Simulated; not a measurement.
# Ga2Pt2Mn2, PBE: a self-consistent calculation at fixed positions

Program: an electronic-structure code (development build), plane waves with its own PAW datasets. The cell matches entry 1523336 of the Crystallography Open Database, at 1.041 times its volume per atom.

## Input

Lengths are in Å, energies in eV and positions fractional. Keys for the starting density, mixing and convergence are left out.

```yaml
crystal:
  lattice:
    - [4.386563, 0.0, 0.0]
    - [-2.193282, 3.798877, 0.0]
    - [0.0, 0.0, 5.65145]
  atoms:
    - { symbol: Ga, position: [0.3333, 0.6667, 0.75] }
    - { symbol: Ga, position: [0.6666, 0.3333, 0.25] }
    - { symbol: Pt, position: [0.3333, 0.6667, 0.25] }
    - { symbol: Pt, position: [0.6666, 0.3333, 0.75] }
    - { symbol: Mn, position: [0.0, 0.0, 0.0] }
    - { symbol: Mn, position: [0.0, 0.0, 0.5] }
kpoints:
  mp_grid: { grid: [5, 5, 3], shift: [0.0, 0.0, 0.0] }
magnetization:
  spin_polarized: false
scf:
  occupations: { method: fermi_dirac }
  lower_state_search: "off"
hamiltonian:
  pseudopotentials: { kind: paw }
  xc: pbe
basis:
  ecutwfc: 420
```

## Result

- Free energy: -40409.7465 eV per cell, -6734.9578 eV per atom (its zero depends on the PAW datasets)
- Energy extrapolated to zero smearing: -40409.5181 eV per cell
- Valence electrons: 92
- k-points at the start of the run: 18
- Spin: not polarised

Electrons near each atom are the smooth valence density's integral over a sphere (radii in Å: Ga 1.40, Pt 1.40, Mn 1.40). The spheres may overlap, only waves up to 11 Å⁻¹ are summed, and the values aren't ionic charges.

| Atom | Electrons |
|---|---|
| Ga 1 | 12.26 |
| Ga 2 | 12.26 |
| Pt 3 | 16.99 |
| Pt 4 | 16.99 |
| Mn 5 | 14.14 |
| Mn 6 | 14.14 |

Long-wave Fourier components of the smooth valence density, as its integral over the cell times exp(-iG·r), in electrons:

| h k l | d, Å | Re | Im |
|---|---|---|---|
| 0 1 0 | 3.799 | 0.37 | 0.00 |
| 1 0 0 | 3.799 | 0.36 | -0.01 |
| 1 -1 0 | 3.799 | 0.36 | -0.01 |
| 0 1 1 | 3.153 | 3.52 | 0.00 |
| 0 1 -1 | 3.153 | -3.52 | 0.00 |
| 1 0 1 | 3.153 | -3.52 | 0.00 |
| 1 0 -1 | 3.153 | 3.52 | 0.00 |
| 1 -1 1 | 3.153 | 3.52 | 0.00 |
| 1 -1 -1 | 3.153 | -3.52 | 0.00 |
| 0 0 2 | 2.826 | -18.1 | 0.00 |
| 0 1 2 | 2.267 | 32.1 | 0.00 |
| 0 1 -2 | 2.267 | 32.1 | 0.00 |
| 1 0 2 | 2.267 | 32.1 | 0.00 |
| 1 0 -2 | 2.267 | 32.1 | 0.00 |

This state isn't known to be the ground state.
